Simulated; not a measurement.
# F12Ga2PtCa, PBE: a self-consistent calculation at fixed positions

Program: an electronic-structure code (development build), plane waves with its own PAW datasets. The cell is a stack of two films. It was generated, and needn't be a real material.

## Input

Lengths are in Å, energies in eV and positions fractional. Keys for the starting density, mixing and convergence are left out.

```yaml
crystal:
  lattice:
    - [6.514975, 0.374045, -0.068599]
    - [1.599764, -4.322236, -0.141667]
    - [-0.086566, 0.226543, 8.704762]
  atoms:
    - { symbol: F, position: [0.020228, 0.239271, 0.125997] }
    - { symbol: F, position: [0.971014, 0.63701, 0.328497] }
    - { symbol: F, position: [0.031348, 0.728474, 0.039099] }
    - { symbol: F, position: [0.481773, 0.602798, 0.283865] }
    - { symbol: F, position: [0.521735, 0.194964, 0.077455] }
    - { symbol: F, position: [0.462632, 0.103163, 0.36823] }
    - { symbol: Ga, position: [0.249954, 0.421691, 0.206064] }
    - { symbol: Ga, position: [0.699827, 0.697129, 0.449484] }
    - { symbol: Pt, position: [0.169686, 0.61406, 0.644645] }
    - { symbol: F, position: [0.896273, 0.613756, 0.768444] }
    - { symbol: F, position: [0.982005, 0.005087, 0.600854] }
    - { symbol: F, position: [0.786312, 0.130588, 0.956176] }
    - { symbol: F, position: [0.439111, 0.614985, 0.528439] }
    - { symbol: F, position: [0.350475, 0.21582, 0.694513] }
    - { symbol: F, position: [0.285772, 0.715293, 0.818702] }
    - { symbol: Ca, position: [0.539761, 0.92368, 0.888119] }
kpoints:
  mp_grid: { grid: [3, 4, 2], shift: [0.5, 0.5, 0.5] }
magnetization:
  spin_polarized: true
scf:
  occupations: { method: fermi_dirac }
hamiltonian:
  pseudopotentials: { kind: paw }
  xc: pbe
basis:
  ecutwfc: 420
```

## Result

- Free energy: -31598.7173 eV per cell, -1974.9198 eV per atom (its zero depends on the PAW datasets)
- Energy extrapolated to zero smearing: -31598.6158 eV per cell
- Valence electrons: 138
- k-points at the start of the run: 12
- Spin: collinear
- Total spin moment of the cell: about 1.4 μB

Electrons near each atom are the smooth valence density's integral over a sphere (radii in Å: F 0.96, Ga 1.40, Pt 1.40, Ca 1.40). The spheres may overlap, only waves up to 11 Å⁻¹ are summed, and the values aren't ionic charges. The spin moments are the program's own, from other spheres that don't overlap.

| Atom | Electrons | Spin moment, μB |
|---|---|---|
| F 1 | 6.56 | 0.19 |
| F 2 | 6.65 | 0.03 |
| F 3 | 6.49 | 0.35 |
| F 4 | 6.68 | 0.01 |
| F 5 | 6.69 | 0.09 |
| F 6 | 6.63 | 0.02 |
| Ga 7 | 11.81 | 0.00 |
| Ga 8 | 11.70 | 0.04 |
| Pt 9 | 17.40 | 0.04 |
| F 10 | 6.60 | 0.03 |
| F 11 | 6.67 | 0.01 |
| F 12 | 6.53 | 0.43 |
| F 13 | 6.69 | 0.01 |
| F 14 | 6.73 | 0.00 |
| F 15 | 6.81 | 0.01 |
| Ca 16 | 8.68 | 0.00 |

Long-wave Fourier components of the smooth valence density, as its integral over the cell times exp(-iG·r), in electrons:

| h k l | d, Å | Re | Im |
|---|---|---|---|
| 0 0 1 | 8.693 | -7.61 | 2.44 |
| 1 0 0 | 6.240 | -2.10 | -17.4 |
| 1 0 -1 | 5.074 | -0.83 | -3.85 |
| 1 0 1 | 5.065 | 9.75 | 11.1 |
| 0 1 0 | 4.402 | -17.5 | 19.2 |
| 0 0 2 | 4.347 | -5.34 | -8.52 |
| 1 1 0 | 4.226 | -11.8 | 28.0 |
| 0 1 -1 | 4.018 | 28.4 | -29.1 |
| 1 1 -1 | 3.885 | 5.39 | -1.95 |
| 0 1 1 | 3.842 | 0.13 | -11.4 |
| 1 1 1 | 3.722 | -1.67 | 16.0 |
| 1 0 -2 | 3.570 | 21.0 | 46.1 |
| 1 0 2 | 3.563 | -28.5 | 3.53 |
| 1 -1 0 | 3.185 | -4.63 | 8.53 |

This state isn't known to be the ground state.
